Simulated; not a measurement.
# Cu2F8Na4, BLYP: a self-consistent calculation at fixed positions

Program: an electronic-structure code (development build), plane waves with its own PAW datasets. The cell matches entry 7222943 of the Crystallography Open Database, at 0.987 times its volume per atom.

## Input

Lengths are in Å, energies in eV and positions fractional. Keys for the starting density, mixing and convergence are left out.

```yaml
crystal:
  lattice:
    - [3.25324749, 0.0, 0.0]
    - [0.0, 9.33055677, 0.0]
    - [-0.24278368, 0.0, 5.58309847]
  symmetry: { detect: false, time_reversal: true }
  atoms:
    - { symbol: Cu, position: [0.0, 0.0, 0.0], spin: 1.0 }
    - { symbol: Cu, position: [0.0, 0.5, 0.5], spin: 1.0 }
    - { symbol: F, position: [0.5671, 0.45, 0.268] }
    - { symbol: F, position: [0.4329, 0.95, 0.232] }
    - { symbol: F, position: [0.4329, 0.55, 0.732] }
    - { symbol: F, position: [0.5671, 0.05, 0.768] }
    - { symbol: Na, position: [0.5137, 0.1825, 0.423] }
    - { symbol: Na, position: [0.4863, 0.6825, 0.077] }
    - { symbol: Na, position: [0.4863, 0.8175, 0.577] }
    - { symbol: Na, position: [0.5137, 0.3175, 0.923] }
    - { symbol: F, position: [0.0073, 0.1881, 0.1283] }
    - { symbol: F, position: [0.9927, 0.6881, 0.3717] }
    - { symbol: F, position: [0.9927, 0.8119, 0.8717] }
    - { symbol: F, position: [0.0073, 0.3119, 0.6283] }
kpoints:
  mp_grid: { grid: [6, 2, 3], shift: [0.0, 0.5, 0.5] }
magnetization:
  spin_polarized: true
scf:
  occupations: { method: gaussian, width: 0.0188 }
  lower_state_search: standard
hamiltonian:
  pseudopotentials: { kind: paw }
  xc: blyp
basis:
  ecutwfc: 420
```

## Result

- Free energy: -25722.8487 eV per cell, -1837.3463 eV per atom (its zero depends on the PAW datasets)
- Energy extrapolated to zero smearing: -25722.8487 eV per cell
- Valence electrons: 130
- k-points at the start of the run: 18
- Spin: collinear
- Total spin moment of the cell: about 0.0 μB

Electrons near each atom are the smooth valence density's integral over a sphere (radii in Å: Cu 1.40, F 0.96, Na 1.40). The spheres may overlap, only waves up to 11 Å⁻¹ are summed, and the values aren't ionic charges. The spin moments are the program's own, from other spheres that don't overlap.

| Atom | Electrons | Spin moment, μB |
|---|---|---|
| Cu 1 | 19.01 | 0.71 |
| Cu 2 | 19.01 | -0.71 |
| F 3 | 6.71 | -0.07 |
| F 4 | 6.71 | 0.07 |
| F 5 | 6.71 | -0.07 |
| F 6 | 6.71 | 0.07 |
| Na 7 | 8.39 | 0.00 |
| Na 8 | 8.39 | 0.00 |
| Na 9 | 8.39 | 0.00 |
| Na 10 | 8.39 | 0.00 |
| F 11 | 6.74 | 0.07 |
| F 12 | 6.74 | -0.07 |
| F 13 | 6.74 | 0.07 |
| F 14 | 6.74 | -0.07 |

Long-wave Fourier components of the smooth valence density, as its integral over the cell times exp(-iG·r), in electrons:

| h k l | d, Å | Re | Im |
|---|---|---|---|
| 0 1 1 | 4.791 | 31.7 | 0.00 |
| 0 1 -1 | 4.791 | 31.7 | 0.00 |
| 0 2 0 | 4.665 | 15.3 | 0.00 |
| 0 2 1 | 3.580 | -8.04 | 0.00 |
| 0 2 -1 | 3.580 | 8.04 | 0.00 |
| 1 0 0 | 3.250 | 4.24 | 0.00 |
| 1 1 0 | 3.069 | 3.99 | 0.00 |
| 1 -1 0 | 3.069 | -3.99 | 0.00 |
| 0 0 2 | 2.792 | 20.9 | 0.00 |
| 1 1 -1 | 2.737 | 48.3 | 0.00 |
| 1 -1 -1 | 2.737 | 48.3 | 0.00 |
| 0 3 1 | 2.717 | 37.3 | 0.00 |
| 0 3 -1 | 2.717 | 37.3 | 0.00 |
| 0 1 2 | 2.674 | 1.43 | 0.00 |

This state isn't known to be the ground state.
